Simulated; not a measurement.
# Si2Pt2Y, a composed functional: a self-consistent calculation at fixed positions

Program: an electronic-structure code (development build), plane waves with its own PAW datasets. The cell is a known structure type with other elements put in, at an estimated volume. It was generated, and needn't be a real material.

## Input

Lengths are in Å, energies in eV and positions fractional. Keys for the starting density, mixing and convergence are left out.

```yaml
crystal:
  lattice:
    - [0.0, 4.116148, 0.0]
    - [4.116148, 0.0, 0.0]
    - [2.058074, 2.058074, -4.964538]
  atoms:
    - { symbol: Si, position: [0.37, 0.37, 0.26] }
    - { symbol: Si, position: [0.63, 0.63, 0.74] }
    - { symbol: Pt, position: [0.75, 0.25, 0.5] }
    - { symbol: Pt, position: [0.25, 0.75, 0.5] }
    - { symbol: "Y", position: [0.0, 0.0, 0.0] }
kpoints:
  mp_grid: { grid: [5, 5, 4], shift: [0.5, 0.5, 0.5] }
magnetization:
  spin_polarized: false
scf:
  occupations: { method: fermi_dirac }
  lower_state_search: "off"
hamiltonian:
  pseudopotentials: { kind: paw }
  xc: { exchange: { rpbe: 0.39, slater: 0.61 }, correlation: lda }
basis:
  ecutwfc: 420
```

## Result

- Free energy: -29850.8236 eV per cell, -5970.1647 eV per atom (its zero depends on the PAW datasets)
- Energy extrapolated to zero smearing: -29850.7779 eV per cell
- Valence electrons: 55
- k-points at the start of the run: 30
- Spin: not polarised

Electrons near each atom are the smooth valence density's integral over a sphere (radii in Å: Si 1.40, Pt 1.40, Y 1.40). The spheres may overlap, only waves up to 11 Å⁻¹ are summed, and the values aren't ionic charges.

| Atom | Electrons |
|---|---|
| Si 1 | 4.00 |
| Si 2 | 4.00 |
| Pt 3 | 17.42 |
| Pt 4 | 17.42 |
| Y 5 | 8.86 |

Long-wave Fourier components of the smooth valence density, as its integral over the cell times exp(-iG·r), in electrons:

| h k l | d, Å | Re | Im |
|---|---|---|---|
| 0 0 1 | 4.965 | -21.9 | 0.00 |
| 0 1 0 | 3.802 | 4.13 | 0.00 |
| 0 1 1 | 3.802 | 4.13 | 0.00 |
| 1 0 0 | 3.802 | 4.13 | 0.00 |
| 1 0 1 | 3.802 | 4.13 | 0.00 |
| 1 1 1 | 2.911 | -14.2 | 0.00 |
| 1 -1 0 | 2.911 | -14.2 | 0.00 |
| 0 1 2 | 2.579 | 5.28 | 0.00 |
| 0 1 -1 | 2.579 | 5.29 | 0.00 |
| 1 0 2 | 2.579 | 5.28 | 0.00 |
| 1 0 -1 | 2.579 | 5.29 | 0.00 |
| 1 1 0 | 2.511 | 22.0 | 0.00 |
| 1 1 2 | 2.511 | 22.0 | 0.00 |
| 1 -1 1 | 2.511 | 22.0 | 0.00 |

This state isn't known to be the ground state.
